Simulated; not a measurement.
# Co5Th, r2SCANh: a self-consistent calculation at fixed positions

Program: an electronic-structure code (development build), plane waves with its own PAW datasets. The cell is strained, with displaced atoms. It was generated, and needn't be a real material.

## Input

Lengths are in Å, energies in eV and positions fractional. Keys for the starting density, mixing and convergence are left out.

```yaml
crystal:
  lattice:
    - [2.317788, 4.254961, -0.008099]
    - [-2.518036, 4.370574, -0.180802]
    - [0.138242, -0.0873, 3.97439]
  atoms:
    - { symbol: Co, position: [0.484025, 0.53846, 0.487316] }
    - { symbol: Co, position: [0.539318, 0.968537, 0.486809] }
    - { symbol: Co, position: [0.985251, 0.527642, 0.531598] }
    - { symbol: Co, position: [0.312053, 0.365858, 0.959085] }
    - { symbol: Co, position: [0.631265, 0.697556, 0.018221] }
    - { symbol: Th, position: [0.965989, 0.008678, 0.960728] }
kpoints:
  mp_grid: { grid: [3, 3, 3], shift: [0, 0, 0] }
magnetization:
  spin_polarized: false
scf:
  occupations: { method: fermi_dirac }
hamiltonian:
  pseudopotentials: { kind: paw }
  xc: r2scanh
basis:
  ecutwfc: 500
```

## Result

The hybrid ran on the mesh above. Its free energy and density were then corrected to a 4×4×5 mesh, by adding the change that an r2SCAN run showed between the two meshes.

- Free energy: -38890.9095 eV per cell, -6481.8183 eV per atom (its zero depends on the PAW datasets)
- Valence electrons: 97
- k-points at the start of the run: 14
- Spin: not polarised

Electrons near each atom are the smooth valence density's integral over a sphere (radii in Å: Co 1.39, Th 1.40). The spheres may overlap, only waves up to 11 Å⁻¹ are summed, and the values aren't ionic charges.

| Atom | Electrons |
|---|---|
| Co 1 | 17.05 |
| Co 2 | 17.27 |
| Co 3 | 17.23 |
| Co 4 | 17.05 |
| Co 5 | 17.25 |
| Th 6 | 8.64 |

Long-wave Fourier components of the smooth valence density, as its integral over the cell times exp(-iG·r), in electrons:

| h k l | d, Å | Re | Im |
|---|---|---|---|
| 1 1 0 | 4.306 | -21.4 | 1.23 |
| 0 1 0 | 4.291 | -22.0 | 11.5 |
| 1 0 0 | 4.130 | -23.0 | 2.04 |
| 0 0 1 | 3.964 | -8.46 | 4.01 |
| 0 1 -1 | 3.039 | -0.21 | -1.88 |
| 1 1 -1 | 2.979 | 9.35 | 2.92 |
| 1 0 1 | 2.918 | 6.38 | 0.81 |
| 1 1 1 | 2.858 | -0.13 | -1.63 |
| 1 0 -1 | 2.806 | -1.32 | -9.12 |
| 0 1 1 | 2.800 | 6.76 | -8.12 |
| 1 2 0 | 2.517 | 13.7 | -5.05 |
| 2 1 0 | 2.420 | 12.2 | 1.31 |
| 1 -1 0 | 2.412 | 12.3 | 14.3 |
| 1 2 -1 | 2.198 | 30.1 | -9.37 |

This state isn't known to be the ground state.
